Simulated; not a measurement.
# Ti2Ta2N2, PBE with spin-orbit coupling: a self-consistent calculation at fixed positions

Program: an electronic-structure code (development build), plane waves with its own PAW datasets. The cell is a known structure type with other elements put in, at an estimated volume. It was generated, and needn't be a real material.

## Input

Lengths are in Å, energies in eV and positions fractional. Keys for the starting density, mixing and convergence are left out.

```yaml
crystal:
  lattice:
    - [3.059892, 0.0, 0.0]
    - [0.0, 3.059892, 0.0]
    - [0.0, 0.0, 7.746561]
  atoms:
    - { symbol: Ti, position: [0.0, 0.5, 0.9] }
    - { symbol: Ti, position: [0.5, 0.0, 0.1] }
    - { symbol: Ta, position: [0.0, 0.5, 0.335] }
    - { symbol: Ta, position: [0.5, 0.0, 0.665] }
    - { symbol: "N", position: [0.0, 0.5, 0.617] }
    - { symbol: "N", position: [0.5, 0.0, 0.383] }
kpoints:
  mp_grid: { grid: [6, 6, 3], shift: [0.5, 0.5, 0.5] }
magnetization:
  noncollinear: true
  spin_orbit: true
scf:
  occupations: { method: fermi_dirac }
hamiltonian:
  pseudopotentials: { kind: paw_fr }
  xc: pbe
basis:
  ecutwfc: 420
```

## Result

- Free energy: -25681.5396 eV per cell, -4280.2566 eV per atom (its zero depends on the PAW datasets)
- Energy extrapolated to zero smearing: -25681.4462 eV per cell
- Valence electrons: 60
- k-points at the start of the run: 12
- Spin: spinor wavefunctions, with every site's spin moment under 0.01 μB

Electrons near each atom are the smooth valence density's integral over a sphere (radii in Å: Ti 1.40, Ta 1.40, N 1.02). The spheres may overlap, only waves up to 11 Å⁻¹ are summed, and the values aren't ionic charges.

| Atom | Electrons |
|---|---|
| Ti 1 | 11.34 |
| Ti 2 | 11.34 |
| Ta 3 | 11.57 |
| Ta 4 | 11.57 |
| N 5 | 5.11 |
| N 6 | 5.11 |

Long-wave Fourier components of the smooth valence density, as its integral over the cell times exp(-iG·r), in electrons:

| h k l | d, Å | Re | Im |
|---|---|---|---|
| 0 0 1 | 7.747 | -0.84 | 0.00 |
| 0 0 2 | 3.873 | -1.94 | 0.00 |
| 0 1 1 | 2.846 | 0.00 | -1.95 |
| 0 1 -1 | 2.846 | 0.00 | 1.95 |
| 1 0 1 | 2.846 | 0.00 | 1.95 |
| 1 0 -1 | 2.846 | 0.00 | -1.95 |
| 0 0 3 | 2.582 | 9.98 | 0.00 |
| 0 1 2 | 2.401 | 0.00 | -14.3 |
| 0 1 -2 | 2.401 | 0.00 | 14.3 |
| 1 0 2 | 2.401 | 0.00 | 14.3 |
| 1 0 -2 | 2.401 | 0.00 | -14.3 |
| 1 1 0 | 2.164 | -23.4 | 0.00 |
| 1 -1 0 | 2.164 | -23.4 | 0.00 |
| 1 1 1 | 2.084 | -0.93 | 0.00 |

This state isn't known to be the ground state.
